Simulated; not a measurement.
# CdIn2Te4, r2SCAN: a self-consistent calculation at fixed positions

Program: an electronic-structure code (development build), plane waves with its own PAW datasets. The cell is a slab in vacuum. It was generated, and needn't be a real material.

## Input

Lengths are in Å, energies in eV and positions fractional. Keys for the starting density, mixing and convergence are left out.

```yaml
crystal:
  lattice:
    - [6.202072, 0.0, 0.0]
    - [3.273032, -6.710649, 0.0]
    - [0.0, 0.0, 17.120714]
  atoms:
    - { symbol: Cd, position: [0.959816, 0.07625, 0.079947] }
    - { symbol: In, position: [0.330974, 0.316608, 0.241453] }
    - { symbol: In, position: [0.65202, 0.698671, 0.166066] }
    - { symbol: Te, position: [0.236774, 0.983121, 0.212997] }
    - { symbol: Te, position: [0.536736, 0.400475, 0.111781] }
    - { symbol: Te, position: [0.843044, 0.794971, 0.034783] }
    - { symbol: Te, position: [0.949668, 0.605596, 0.285718] }
kpoints:
  mp_grid: { grid: [3, 3, 1], shift: [0.0, 0.5, 0.0] }
magnetization:
  spin_polarized: false
scf:
  occupations: { method: gaussian, width: 0.1723 }
  lower_state_search: "off"
hamiltonian:
  pseudopotentials: { kind: paw }
  xc: r2scan
basis:
  ecutwfc: 500
```

## Result

- Free energy: -47471.6795 eV per cell, -6781.6685 eV per atom (its zero depends on the PAW datasets)
- Energy extrapolated to zero smearing: -47471.6792 eV per cell
- Valence electrons: 110
- k-points at the start of the run: 5
- Spin: not polarised

Electrons near each atom are the smooth valence density's integral over a sphere (radii in Å: Cd 1.40, In 1.40, Te 1.40). The spheres may overlap, only waves up to 11 Å⁻¹ are summed, and the values aren't ionic charges.

| Atom | Electrons |
|---|---|
| Cd 1 | 18.75 |
| In 2 | 11.47 |
| In 3 | 11.56 |
| Te 4 | 14.18 |
| Te 5 | 14.15 |
| Te 6 | 14.15 |
| Te 7 | 14.25 |

Long-wave Fourier components of the smooth valence density, as its integral over the cell times exp(-iG·r), in electrons:

| h k l | d, Å | Re | Im |
|---|---|---|---|
| 0 0 1 | 17.121 | 51.8 | -77.2 |
| 0 0 2 | 8.560 | -18.3 | -48.6 |
| 0 1 0 | 6.711 | 3.28 | 7.86 |
| 0 1 1 | 6.248 | 15.3 | 6.47 |
| 0 1 -1 | 6.248 | 10.2 | -0.68 |
| 0 0 3 | 5.707 | -7.88 | -5.97 |
| 1 1 0 | 5.684 | -2.36 | 2.92 |
| 1 0 0 | 5.574 | 13.9 | 8.95 |
| 1 1 1 | 5.395 | 11.8 | 10.1 |
| 1 1 -1 | 5.395 | 19.1 | -4.52 |
| 1 0 1 | 5.301 | 1.85 | 12.3 |
| 1 0 -1 | 5.301 | 10.0 | 21.2 |
| 0 1 2 | 5.281 | 9.05 | -8.92 |
| 0 1 -2 | 5.281 | 17.6 | 13.1 |

This state isn't known to be the ground state.
